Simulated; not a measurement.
# SrLi2, PBE: a self-consistent calculation at fixed positions

Program: an electronic-structure code (development build), plane waves with its own PAW datasets. The cell is a known structure type with other elements put in, then strained and with its atoms displaced. It was generated, and needn't be a real material.

## Input

Lengths are in Å, energies in eV and positions fractional. Keys for the starting density, mixing and convergence are left out.

```yaml
crystal:
  lattice:
    - [0.04923, 3.098177, 3.100714]
    - [3.324042, 0.045728, 3.104216]
    - [3.21658, 2.994218, 0.153189]
  atoms:
    - { symbol: Sr, position: [0.996418, 0.963898, 0.998944] }
    - { symbol: Li, position: [0.19644, 0.283787, 0.246935] }
    - { symbol: Li, position: [0.829706, 0.716137, 0.708363] }
kpoints:
  mp_grid: { grid: [5, 5, 5], shift: [0.5, 0.0, 0.0] }
magnetization:
  spin_polarized: false
scf:
  occupations: { method: fermi_dirac, width: 0.1363 }
  lower_state_search: "off"
hamiltonian:
  pseudopotentials: { kind: paw }
  xc: pbe
basis:
  ecutwfc: 420
```

## Result

- Free energy: -3949.9683 eV per cell, -1316.6561 eV per atom (its zero depends on the PAW datasets)
- Energy extrapolated to zero smearing: -3949.8824 eV per cell
- Valence electrons: 16
- k-points at the start of the run: 63
- Spin: not polarised

Electrons near each atom are the smooth valence density's integral over a sphere (radii in Å: Sr 1.40, Li 1.40). The spheres may overlap, only waves up to 11 Å⁻¹ are summed, and the values aren't ionic charges.

| Atom | Electrons |
|---|---|
| Sr 1 | 8.28 |
| Li 2 | 2.91 |
| Li 3 | 2.91 |

Long-wave Fourier components of the smooth valence density, as its integral over the cell times exp(-iG·r), in electrons:

| h k l | d, Å | Re | Im |
|---|---|---|---|
| 1 1 1 | 3.668 | 5.05 | 1.39 |
| 1 0 0 | 3.595 | 7.16 | -0.01 |
| 0 1 0 | 3.587 | 4.42 | 1.22 |
| 0 0 1 | 3.430 | 4.68 | -0.04 |
| 0 1 1 | 3.242 | 1.33 | 0.63 |
| 1 1 0 | 3.020 | 1.04 | 1.38 |
| 1 0 1 | 3.020 | 1.23 | -0.07 |
| 1 2 1 | 2.268 | 5.71 | 1.62 |
| 1 -1 0 | 2.233 | 5.42 | -0.83 |
| 2 1 1 | 2.191 | 5.45 | 0.74 |
| 1 1 2 | 2.188 | 5.73 | 1.35 |
| 1 0 -1 | 2.156 | 5.36 | -0.52 |
| 0 1 -1 | 2.084 | 5.48 | 0.17 |
| 0 2 1 | 1.958 | 3.44 | 1.18 |

This state isn't known to be the ground state.
